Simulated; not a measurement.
# Cu4S8Y4, LDA: a self-consistent calculation at fixed positions

Program: an electronic-structure code (development build), plane waves with its own PAW datasets. The cell is a slab in vacuum. It was generated, and needn't be a real material.

## Input

Lengths are in Å, energies in eV and positions fractional. Keys for the starting density, mixing and convergence are left out.

```yaml
crystal:
  lattice:
    - [6.297787, 0.0, 0.0]
    - [0.86045, -14.309984, 0.0]
    - [0.0, 0.0, 12.966874]
  atoms:
    - { symbol: Cu, position: [0.368726, 0.440242, 0.056593] }
    - { symbol: Cu, position: [0.901398, 0.030473, 0.09387] }
    - { symbol: Cu, position: [0.102455, 0.887652, 0.21522] }
    - { symbol: Cu, position: [0.636379, 0.492003, 0.237212] }
    - { symbol: S, position: [0.779986, 0.457344, 0.060926] }
    - { symbol: S, position: [0.223146, 0.017858, 0.091143] }
    - { symbol: S, position: [0.750957, 0.90206, 0.210138] }
    - { symbol: S, position: [0.245027, 0.470366, 0.229322] }
    - { symbol: "Y", position: [0.502907, 0.061279, 0.261027] }
    - { symbol: "Y", position: [0.004754, 0.322902, 0.187128] }
    - { symbol: "Y", position: [0.996916, 0.599292, 0.122195] }
    - { symbol: "Y", position: [0.504396, 0.853935, 0.042378] }
    - { symbol: S, position: [0.242536, 0.290723, 0.007988] }
    - { symbol: S, position: [0.719362, 0.167423, 0.127203] }
    - { symbol: S, position: [0.264271, 0.740085, 0.170986] }
    - { symbol: S, position: [0.787251, 0.620135, 0.296883] }
kpoints:
  mp_grid: { grid: [3, 2, 1], shift: [0.5, 0.0, 0.0] }
magnetization:
  spin_polarized: false
scf:
  occupations: { method: fermi_dirac }
  lower_state_search: "off"
hamiltonian:
  pseudopotentials: { kind: paw }
  xc: lda
basis:
  ecutwfc: 420
```

## Result

- Free energy: -48164.7146 eV per cell, -3010.2947 eV per atom (its zero depends on the PAW datasets)
- Energy extrapolated to zero smearing: -48164.5549 eV per cell
- Valence electrons: 168
- k-points at the start of the run: 4
- Spin: not polarised

Electrons near each atom are the smooth valence density's integral over a sphere (radii in Å: Cu 1.40, S 1.32, Y 1.40). The spheres may overlap, only waves up to 11 Å⁻¹ are summed, and the values aren't ionic charges.

| Atom | Electrons |
|---|---|
| Cu 1 | 18.26 |
| Cu 2 | 18.78 |
| Cu 3 | 18.44 |
| Cu 4 | 18.39 |
| S 5 | 5.24 |
| S 6 | 5.41 |
| S 7 | 5.30 |
| S 8 | 5.27 |
| Y 9 | 8.72 |
| Y 10 | 8.71 |
| Y 11 | 8.87 |
| Y 12 | 8.69 |
| S 13 | 5.06 |
| S 14 | 5.20 |
| S 15 | 5.19 |
| S 16 | 5.17 |

Long-wave Fourier components of the smooth valence density, as its integral over the cell times exp(-iG·r), in electrons:

| h k l | d, Å | Re | Im |
|---|---|---|---|
| 0 1 0 | 14.310 | -4.92 | 1.00 |
| 0 0 1 | 12.967 | 82.7 | -115 |
| 0 1 1 | 9.609 | 7.21 | -5.43 |
| 0 1 -1 | 9.609 | -7.13 | -9.14 |
| 0 2 0 | 7.155 | 56.1 | 26.5 |
| 0 0 2 | 6.483 | -26.4 | -76.5 |
| 1 0 0 | 6.286 | 7.15 | 0.09 |
| 0 2 1 | 6.265 | 40.1 | -22.6 |
| 0 2 -1 | 6.265 | 11.1 | 59.5 |
| 0 1 2 | 5.906 | -2.00 | -20.7 |
| 0 1 -2 | 5.906 | 1.96 | -8.01 |
| 1 1 0 | 5.887 | 24.4 | 6.56 |
| 1 0 1 | 5.657 | 12.0 | -18.9 |
| 1 0 -1 | 5.657 | -1.59 | 0.96 |

This state isn't known to be the ground state.
